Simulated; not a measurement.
# Tl2AgGeF4, PBE: a self-consistent calculation at fixed positions

Program: an electronic-structure code (development build), plane waves with its own PAW datasets. The cell is a known structure type with other elements put in, at an estimated volume. It was generated, and needn't be a real material.

## Input

Lengths are in Å, energies in eV and positions fractional. Keys for the starting density, mixing and convergence are left out.

```yaml
crystal:
  lattice:
    - [-3.537723, 3.537723, 2.932869]
    - [3.537723, -3.537723, 2.932869]
    - [3.537723, 3.537723, -2.932869]
  atoms:
    - { symbol: Tl, position: [0.5, 0.0, 0.5] }
    - { symbol: Tl, position: [0.0, 0.5, 0.5] }
    - { symbol: Ag, position: [0.5, 0.5, 0.0] }
    - { symbol: Ge, position: [0.0, 0.0, 0.0] }
    - { symbol: F, position: [0.40448, 0.40448, 0.34576] }
    - { symbol: F, position: [0.59552, 0.94128, 0.0] }
    - { symbol: F, position: [0.05872, 0.05872, 0.65424] }
    - { symbol: F, position: [0.94128, 0.59552, 0.0] }
kpoints:
  mp_grid: { grid: [4, 4, 4], shift: [0.0, 0.0, 0.0] }
magnetization:
  spin_polarized: false
scf:
  occupations: { method: cold, width: 0.0369 }
  lower_state_search: "off"
hamiltonian:
  pseudopotentials: { kind: paw }
  xc: pbe
total_charge: -1
basis:
  ecutwfc: 420
```

## Result

- Free energy: -37996.8856 eV per cell, -4749.6107 eV per atom (its zero depends on the PAW datasets)
- Energy extrapolated to zero smearing: -37996.8864 eV per cell
- Valence electrons: 88
- k-points at the start of the run: 13
- Spin: not polarised

Electrons near each atom are the smooth valence density's integral over a sphere (radii in Å: Tl 1.40, Ag 1.40, Ge 1.40, F 0.96). The spheres may overlap, only waves up to 11 Å⁻¹ are summed, and the values aren't ionic charges.

| Atom | Electrons |
|---|---|
| Tl 1 | 11.26 |
| Tl 2 | 11.26 |
| Ag 3 | 18.01 |
| Ge 4 | 12.61 |
| F 5 | 6.66 |
| F 6 | 6.66 |
| F 7 | 6.66 |
| F 8 | 6.66 |

Long-wave Fourier components of the smooth valence density, as its integral over the cell times exp(-iG·r), in electrons:

| h k l | d, Å | Re | Im |
|---|---|---|---|
| 0 0 1 | 5.003 | 13.4 | 0.00 |
| 1 -1 0 | 5.003 | 13.4 | 0.00 |
| 0 1 0 | 4.516 | -2.92 | 0.00 |
| 0 1 -1 | 4.516 | -2.92 | 0.00 |
| 1 0 0 | 4.516 | -2.92 | 0.00 |
| 1 0 -1 | 4.516 | -2.92 | 0.00 |
| 1 -1 1 | 3.538 | 27.2 | 0.00 |
| 1 -1 -1 | 3.538 | 27.2 | 0.00 |
| 1 1 -1 | 2.933 | 14.1 | 0.00 |
| 0 1 1 | 2.785 | -3.42 | 15.2 |
| 0 1 -2 | 2.785 | -3.42 | 15.2 |
| 1 0 1 | 2.785 | -3.42 | 15.2 |
| 1 0 -2 | 2.785 | -3.42 | 15.2 |
| 1 -2 0 | 2.785 | -3.42 | 15.2 |

This state isn't known to be the ground state.
